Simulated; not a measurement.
# Cu3O3Cl4, a composed functional: a self-consistent calculation at fixed positions

Program: an electronic-structure code (development build), plane waves with its own PAW datasets. The cell is a crystal's, with a point defect. It was generated, and needn't be a real material.

## Input

Lengths are in Å, energies in eV and positions fractional. Keys for the starting density, mixing and convergence are left out.

```yaml
crystal:
  lattice:
    - [0.066371, 4.777777, 3.666737]
    - [0.027866, -4.764787, 3.65002]
    - [4.632684, 0.01295, -3.597135]
  atoms:
    - { symbol: Cu, position: [0.000376, 0.012682, 0.02096] }
    - { symbol: Cu, position: [0.497938, 0.006549, 0.514192] }
    - { symbol: Cu, position: [0.481652, 0.005564, 0.006143] }
    - { symbol: O, position: [0.512218, 0.484587, 0.473186] }
    - { symbol: O, position: [0.363929, 0.129214, 0.251698] }
    - { symbol: O, position: [0.643554, 0.874168, 0.773506] }
    - { symbol: Cl, position: [0.057377, 0.806028, 0.617094] }
    - { symbol: Cl, position: [0.685917, 0.4201, 0.862164] }
    - { symbol: Cl, position: [0.876676, 0.136137, 0.338012] }
    - { symbol: Cl, position: [0.328144, 0.577237, 0.157735] }
kpoints:
  mp_grid: { grid: [4, 4, 4], shift: [0.5, 0.5, 0.0] }
magnetization:
  spin_polarized: false
scf:
  occupations: { method: fermi_dirac }
  lower_state_search: "off"
hamiltonian:
  pseudopotentials: { kind: paw }
  xc: { exchange: pbe, correlation: pbe }
basis:
  ecutwfc: 420
```

## Result

- Free energy: -25888.9318 eV per cell, -2588.8932 eV per atom (its zero depends on the PAW datasets)
- Energy extrapolated to zero smearing: -25888.8113 eV per cell
- Valence electrons: 103
- k-points at the start of the run: 32
- Spin: not polarised

Electrons near each atom are the smooth valence density's integral over a sphere (radii in Å: Cu 1.40, O 0.95, Cl 1.28). The spheres may overlap, only waves up to 11 Å⁻¹ are summed, and the values aren't ionic charges.

| Atom | Electrons |
|---|---|
| Cu 1 | 19.14 |
| Cu 2 | 18.85 |
| Cu 3 | 19.08 |
| O 4 | 5.23 |
| O 5 | 5.63 |
| O 6 | 5.56 |
| Cl 7 | 6.18 |
| Cl 8 | 6.16 |
| Cl 9 | 6.30 |
| Cl 10 | 6.11 |

Long-wave Fourier components of the smooth valence density, as its integral over the cell times exp(-iG·r), in electrons:

| h k l | d, Å | Re | Im |
|---|---|---|---|
| 1 0 0 | 4.997 | -24.6 | 0.54 |
| 0 1 0 | 4.962 | 48.6 | -2.26 |
| 0 1 -1 | 4.893 | 24.1 | -0.25 |
| 1 0 -1 | 4.883 | 24.3 | -0.02 |
| 1 -1 0 | 4.771 | -11.2 | -3.01 |
| 0 0 1 | 4.678 | 11.7 | -3.47 |
| 1 1 -1 | 3.657 | 9.31 | 0.05 |
| 1 -1 1 | 3.354 | 13.9 | -1.79 |
| 1 -1 -1 | 3.327 | 7.37 | 5.17 |
| 1 1 0 | 2.918 | -7.79 | 0.49 |
| 2 0 -1 | 2.907 | -11.3 | 3.39 |
| 0 2 -1 | 2.898 | 31.3 | 1.42 |
| 1 1 -2 | 2.846 | -10.8 | -2.89 |
| 2 -1 0 | 2.802 | 32.8 | 5.50 |

This state isn't known to be the ground state.
